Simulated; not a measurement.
# Br8Os4, r2SCAN: a self-consistent calculation at fixed positions

Program: an electronic-structure code (development build), plane waves with its own PAW datasets. The cell is a known structure type with other elements put in, then strained and with its atoms displaced. It was generated, and needn't be a real material.

## Input

Lengths are in Å, energies in eV and positions fractional. Keys for the starting density, mixing and convergence are left out.

```yaml
crystal:
  lattice:
    - [6.308629, 0.016558, 0.028688]
    - [0.016558, 6.332258, -0.010799]
    - [0.028688, -0.010799, 6.383044]
  atoms:
    - { symbol: Br, position: [0.374738, 0.377986, 0.381174] }
    - { symbol: Br, position: [0.111581, 0.622959, 0.878937] }
    - { symbol: Br, position: [0.875621, 0.116402, 0.623773] }
    - { symbol: Br, position: [0.622838, 0.880945, 0.120612] }
    - { symbol: Br, position: [0.620867, 0.619728, 0.609096] }
    - { symbol: Br, position: [0.881003, 0.381122, 0.117036] }
    - { symbol: Br, position: [0.113298, 0.881509, 0.391968] }
    - { symbol: Br, position: [0.383743, 0.126657, 0.880117] }
    - { symbol: Os, position: [0.99431, 0.000977, 0.991907] }
    - { symbol: Os, position: [0.503146, 0.99657, 0.498741] }
    - { symbol: Os, position: [0.495181, 0.486662, 0.002267] }
    - { symbol: Os, position: [0.005629, 0.488651, 0.496305] }
kpoints:
  mp_grid: { grid: [3, 3, 3], shift: [0.0, 0.0, 0.0] }
magnetization:
  spin_polarized: false
scf:
  occupations: { method: gaussian, width: 0.0281 }
  lower_state_search: "off"
hamiltonian:
  pseudopotentials: { kind: paw }
  xc: r2scan
basis:
  ecutwfc: 500
```

## Result

- Free energy: -67923.8111 eV per cell, -5660.3176 eV per atom (its zero depends on the PAW datasets)
- Energy extrapolated to zero smearing: -67923.8111 eV per cell
- Valence electrons: 120
- k-points at the start of the run: 14
- Spin: not polarised

Electrons near each atom are the smooth valence density's integral over a sphere (radii in Å: Br 1.40, Os 1.40). The spheres may overlap, only waves up to 11 Å⁻¹ are summed, and the values aren't ionic charges.

| Atom | Electrons |
|---|---|
| Br 1 | 6.25 |
| Br 2 | 6.21 |
| Br 3 | 6.27 |
| Br 4 | 6.21 |
| Br 5 | 6.20 |
| Br 6 | 6.22 |
| Br 7 | 6.18 |
| Br 8 | 6.24 |
| Os 9 | 14.59 |
| Os 10 | 14.59 |
| Os 11 | 14.57 |
| Os 12 | 14.60 |

Long-wave Fourier components of the smooth valence density, as its integral over the cell times exp(-iG·r), in electrons:

| h k l | d, Å | Re | Im |
|---|---|---|---|
| 0 0 1 | 6.383 | -0.45 | 0.33 |
| 0 1 0 | 6.332 | 0.15 | -2.02 |
| 1 0 0 | 6.308 | 0.38 | 0.41 |
| 1 0 1 | 4.507 | 0.11 | 1.39 |
| 0 1 -1 | 4.503 | -0.13 | -2.21 |
| 0 1 1 | 4.488 | -0.10 | 0.30 |
| 1 1 0 | 4.481 | -0.53 | 2.09 |
| 1 0 -1 | 4.467 | 0.04 | -0.40 |
| 1 -1 0 | 4.457 | 0.40 | 1.41 |
| 1 1 1 | 3.674 | 30.9 | 3.15 |
| 1 -1 1 | 3.670 | 31.4 | -1.34 |
| 1 1 -1 | 3.660 | 31.5 | 1.00 |
| 1 -1 -1 | 3.639 | 30.4 | -2.14 |
| 0 0 2 | 3.191 | 40.8 | 1.30 |

This state isn't known to be the ground state.
